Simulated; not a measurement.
# Pr4Ir8, PBE: a self-consistent calculation at fixed positions

Program: an electronic-structure code (development build), plane waves with its own PAW datasets. The cell is disordered. It was generated, and needn't be a real material.

## Input

Lengths are in Å, energies in eV and positions fractional. Keys for the starting density, mixing and convergence are left out.

```yaml
crystal:
  lattice:
    - [6.127322, -0.097407, -0.027691]
    - [0.085437, 6.316896, 0.964824]
    - [-1.29858, -1.498403, 6.098156]
  atoms:
    - { symbol: Pr, position: [0.522612, 0.49416, 0.748713] }
    - { symbol: Pr, position: [0.486332, 0.170117, 0.086644] }
    - { symbol: Pr, position: [0.862161, 0.781105, 0.58096] }
    - { symbol: Pr, position: [0.188819, 0.497894, 0.303978] }
    - { symbol: Ir, position: [0.314927, 0.886673, 0.73293] }
    - { symbol: Ir, position: [0.097592, 0.50118, 0.855914] }
    - { symbol: Ir, position: [0.104544, 0.900637, 0.079739] }
    - { symbol: Ir, position: [0.802638, 0.353276, 0.434782] }
    - { symbol: Ir, position: [0.84996, 0.186562, 0.778754] }
    - { symbol: Ir, position: [0.113293, 0.104844, 0.455371] }
    - { symbol: Ir, position: [0.780899, 0.686094, 0.13344] }
    - { symbol: Ir, position: [0.428746, 0.88657, 0.383841] }
kpoints:
  mp_grid: { grid: [3, 3, 3], shift: [0.0, 0.5, 0.0] }
magnetization:
  spin_polarized: false
scf:
  occupations: { method: fermi_dirac }
  lower_state_search: "off"
hamiltonian:
  pseudopotentials: { kind: paw }
  xc: pbe
basis:
  ecutwfc: 420
```

## Result

- Free energy: -123219.3308 eV per cell, -10268.2776 eV per atom (its zero depends on the PAW datasets)
- Energy extrapolated to zero smearing: -123218.7179 eV per cell
- Valence electrons: 188
- k-points at the start of the run: 14
- Spin: not polarised

Electrons near each atom are the smooth valence density's integral over a sphere (radii in Å: Pr 1.40, Ir 1.40). The spheres may overlap, only waves up to 11 Å⁻¹ are summed, and the values aren't ionic charges.

| Atom | Electrons |
|---|---|
| Pr 1 | 10.72 |
| Pr 2 | 10.62 |
| Pr 3 | 10.81 |
| Pr 4 | 10.71 |
| Ir 5 | 16.14 |
| Ir 6 | 16.03 |
| Ir 7 | 16.07 |
| Ir 8 | 16.17 |
| Ir 9 | 16.03 |
| Ir 10 | 16.24 |
| Ir 11 | 15.91 |
| Ir 12 | 16.23 |

Long-wave Fourier components of the smooth valence density, as the integral over the cell of the density times exp(-iG·r), in electrons:

| h k l | d, Å | Re | Im |
|---|---|---|---|
| 0 1 0 | 6.363 | 8.65 | 7.94 |
| 0 0 1 | 6.252 | -9.50 | 3.22 |
| 1 0 0 | 5.999 | 22.2 | -7.73 |
| 1 0 -1 | 4.852 | 1.88 | -5.81 |
| 0 1 -1 | 4.682 | -15.4 | 14.1 |
| 1 -1 0 | 4.413 | -17.6 | -13.8 |
| 1 1 0 | 4.318 | 6.15 | -26.0 |
| 0 1 1 | 4.266 | 0.10 | 4.35 |
| 1 1 -1 | 3.963 | -4.77 | 9.45 |
| 1 0 1 | 3.945 | 2.33 | 0.69 |
| 1 -1 -1 | 3.761 | 18.0 | -0.90 |
| 1 -1 1 | 3.468 | -9.86 | -20.3 |
| 1 1 1 | 3.248 | -5.46 | 44.0 |
| 0 2 0 | 3.182 | 5.35 | 13.2 |

This state isn't known to be the ground state. Spin polarisation was switched off, and a magnetic state may lie much lower.
